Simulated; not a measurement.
# Ti2K2S4, r2SCAN +U: a self-consistent calculation at fixed positions

Program: an electronic-structure code (development build), plane waves with its own PAW datasets. The cell is a known structure type with other elements put in, at an estimated volume. It was generated, and needn't be a real material.

## Input

Lengths are in Å, energies in eV and positions fractional. Keys for the starting density, mixing and convergence are left out.

```yaml
crystal:
  lattice:
    - [3.62473779, 5.79845503, 0.0]
    - [3.62473779, -5.79845503, 0.0]
    - [2.17880478, 0.0, -5.08352886]
  atoms:
    - { symbol: Ti, position: [0.002, 0.998, 0.75] }
    - { symbol: Ti, position: [0.998, 0.002, 0.25] }
    - { symbol: K, position: [0.359, 0.641, 0.75] }
    - { symbol: K, position: [0.641, 0.359, 0.25] }
    - { symbol: S, position: [0.295, 0.077, 0.877] }
    - { symbol: S, position: [0.923, 0.705, 0.623] }
    - { symbol: S, position: [0.705, 0.923, 0.123] }
    - { symbol: S, position: [0.077, 0.295, 0.377] }
kpoints:
  mp_grid: { grid: [3, 3, 4], shift: [0.5, 0.5, 0.0] }
magnetization:
  spin_polarized: true
scf:
  occupations: { method: fermi_dirac, width: 0.0208 }
hamiltonian:
  pseudopotentials: { kind: paw }
  xc: r2scan
  hubbard:
    projectors: all-electron-ortho-atomic
    sites: [{ species: Ti, l: d, u_eff: 6.97 }]
basis:
  ecutwfc: 500
```

## Result

- Free energy: -11717.3477 eV per cell, -1464.6685 eV per atom (its zero depends on the PAW datasets)
- Energy extrapolated to zero smearing: -11717.3477 eV per cell
- Valence electrons: 66
- k-points at the start of the run: 14
- Spin: collinear
- Total spin moment of the cell: about 2.0 μB

Electrons near each atom are the smooth valence density's integral over a sphere (radii in Å: Ti 1.40, K 1.40, S 1.32). The spheres may overlap, only waves up to 11 Å⁻¹ are summed, and the values aren't ionic charges. The spin moments are the program's own, from other spheres that don't overlap.

| Atom | Electrons | Spin moment, μB |
|---|---|---|
| Ti 1 | 11.48 | 0.89 |
| Ti 2 | 11.48 | 0.89 |
| K 3 | 7.81 | 0.00 |
| K 4 | 7.81 | 0.00 |
| S 5 | 5.58 | -0.10 |
| S 6 | 5.58 | -0.10 |
| S 7 | 5.58 | -0.10 |
| S 8 | 5.58 | -0.10 |

Long-wave Fourier components of the smooth valence density, as the integral over the cell of the density times exp(-iG·r), in electrons:

| h k l | d, Å | Re | Im |
|---|---|---|---|
| 1 -1 0 | 5.798 | 21.2 | 0.00 |
| 0 1 0 | 5.777 | 16.9 | 0.00 |
| 1 0 0 | 5.777 | 16.9 | 0.00 |
| 0 1 1 | 4.694 | -6.26 | 0.00 |
| 1 0 1 | 4.694 | 6.26 | 0.00 |
| 1 -1 1 | 3.822 | -1.03 | 0.00 |
| 1 -1 -1 | 3.822 | 1.03 | 0.00 |
| 1 -2 0 | 3.344 | 23.1 | 0.00 |
| 2 -1 0 | 3.344 | 23.1 | 0.00 |
| 1 1 0 | 3.332 | 18.0 | 0.00 |
| 0 1 -1 | 3.298 | 16.1 | 0.00 |
| 1 0 -1 | 3.298 | -16.1 | 0.00 |
| 1 -2 -1 | 3.088 | -1.57 | 0.00 |
| 2 -1 1 | 3.088 | 1.57 | 0.00 |

This state isn't known to be the ground state.
